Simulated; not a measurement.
# Cs4Ni4Cl12Be, a composed functional: a self-consistent calculation at fixed positions

Program: an electronic-structure code (development build), plane waves with its own PAW datasets. The cell is a crystal's, with a point defect. It was generated, and needn't be a real material.

## Input

Lengths are in Å, energies in eV and positions fractional. Keys for the starting density, mixing and convergence are left out.

```yaml
crystal:
  lattice:
    - [3.690894, 6.264808, 0.140973]
    - [-3.84837, 6.355727, 0.226349]
    - [-0.141728, 0.35205, 11.920942]
  atoms:
    - { symbol: Cs, position: [0.330968, 0.310814, 0.355513] }
    - { symbol: Cs, position: [0.339403, 0.335822, 0.863048] }
    - { symbol: Cs, position: [0.712802, 0.664867, 0.117351] }
    - { symbol: Cs, position: [0.687438, 0.662525, 0.62224] }
    - { symbol: Ni, position: [0.002353, 0.999716, 0.993368] }
    - { symbol: Ni, position: [0.995187, 0.021481, 0.480884] }
    - { symbol: Ni, position: [0.978882, 0.003849, 0.247872] }
    - { symbol: Ni, position: [0.030581, 0.999449, 0.749034] }
    - { symbol: Cl, position: [0.168822, 0.14001, 0.134109] }
    - { symbol: Cl, position: [0.185767, 0.165559, 0.625206] }
    - { symbol: Cl, position: [0.856773, 0.304465, 0.370286] }
    - { symbol: Cl, position: [0.852975, 0.299236, 0.872324] }
    - { symbol: Cl, position: [0.686435, 0.163987, 0.119155] }
    - { symbol: Cl, position: [0.713522, 0.139361, 0.62499] }
    - { symbol: Cl, position: [0.82661, 0.840216, 0.372437] }
    - { symbol: Cl, position: [0.851723, 0.831598, 0.886682] }
    - { symbol: Cl, position: [0.159426, 0.692002, 0.116946] }
    - { symbol: Cl, position: [0.16443, 0.684138, 0.625351] }
    - { symbol: Cl, position: [0.297202, 0.84826, 0.381755] }
    - { symbol: Cl, position: [0.369883, 0.826717, 0.858424] }
    - { symbol: Be, position: [0.805784, 0.568269, 0.858852] }
kpoints:
  mp_grid: { grid: [3, 3, 2], shift: [0.0, 0.5, 0.0] }
magnetization:
  spin_polarized: false
scf:
  occupations: { method: fermi_dirac, width: 0.0333 }
  lower_state_search: "off"
hamiltonian:
  pseudopotentials: { kind: paw }
  xc:
    exchange: { pbe: { weight: 1.0, kappa: 0.758, mu: 0.2249 } }
    correlation: pbe
basis:
  ecutwfc: 420
```

## Result

- Free energy: -59137.8963 eV per cell, -2816.0903 eV per atom (its zero depends on the PAW datasets)
- Energy extrapolated to zero smearing: -59137.8385 eV per cell
- Valence electrons: 194
- k-points at the start of the run: 10
- Spin: not polarised

Electrons near each atom are the smooth valence density's integral over a sphere (radii in Å: Cs 1.40, Ni 1.38, Cl 1.28, Be 1.31). The spheres may overlap, only waves up to 11 Å⁻¹ are summed, and the values aren't ionic charges.

| Atom | Electrons |
|---|---|
| Cs 1 | 6.69 |
| Cs 2 | 6.68 |
| Cs 3 | 6.70 |
| Cs 4 | 6.68 |
| Ni 5 | 17.25 |
| Ni 6 | 17.34 |
| Ni 7 | 17.23 |
| Ni 8 | 17.17 |
| Cl 9 | 6.19 |
| Cl 10 | 6.18 |
| Cl 11 | 6.24 |
| Cl 12 | 6.35 |
| Cl 13 | 6.21 |
| Cl 14 | 6.19 |
| Cl 15 | 6.19 |
| Cl 16 | 6.23 |
| Cl 17 | 6.20 |
| Cl 18 | 6.16 |
| Cl 19 | 6.20 |
| Cl 20 | 6.16 |
| Be 21 | 1.95 |

Long-wave Fourier components of the smooth valence density, as its integral over the cell times exp(-iG·r), in electrons:

| h k l | d, Å | Re | Im |
|---|---|---|---|
| 0 0 1 | 11.903 | 1.59 | 0.18 |
| 0 1 0 | 6.536 | 70.6 | -1.73 |
| 1 0 0 | 6.402 | 71.5 | 1.33 |
| 1 1 0 | 6.301 | 64.5 | -3.84 |
| 0 0 2 | 5.952 | -2.77 | 5.11 |
| 0 1 1 | 5.852 | -4.20 | -0.34 |
| 1 1 1 | 5.708 | 5.65 | 0.97 |
| 1 0 1 | 5.664 | 4.45 | -1.67 |
| 0 1 -1 | 5.613 | 0.95 | 6.84 |
| 1 0 -1 | 5.613 | -4.45 | 5.51 |
| 1 1 -1 | 5.439 | -5.55 | 4.02 |
| 0 1 2 | 4.513 | 3.02 | 5.44 |
| 1 1 2 | 4.458 | 1.54 | 3.81 |
| 1 0 2 | 4.383 | 2.44 | 6.79 |

This state isn't known to be the ground state.
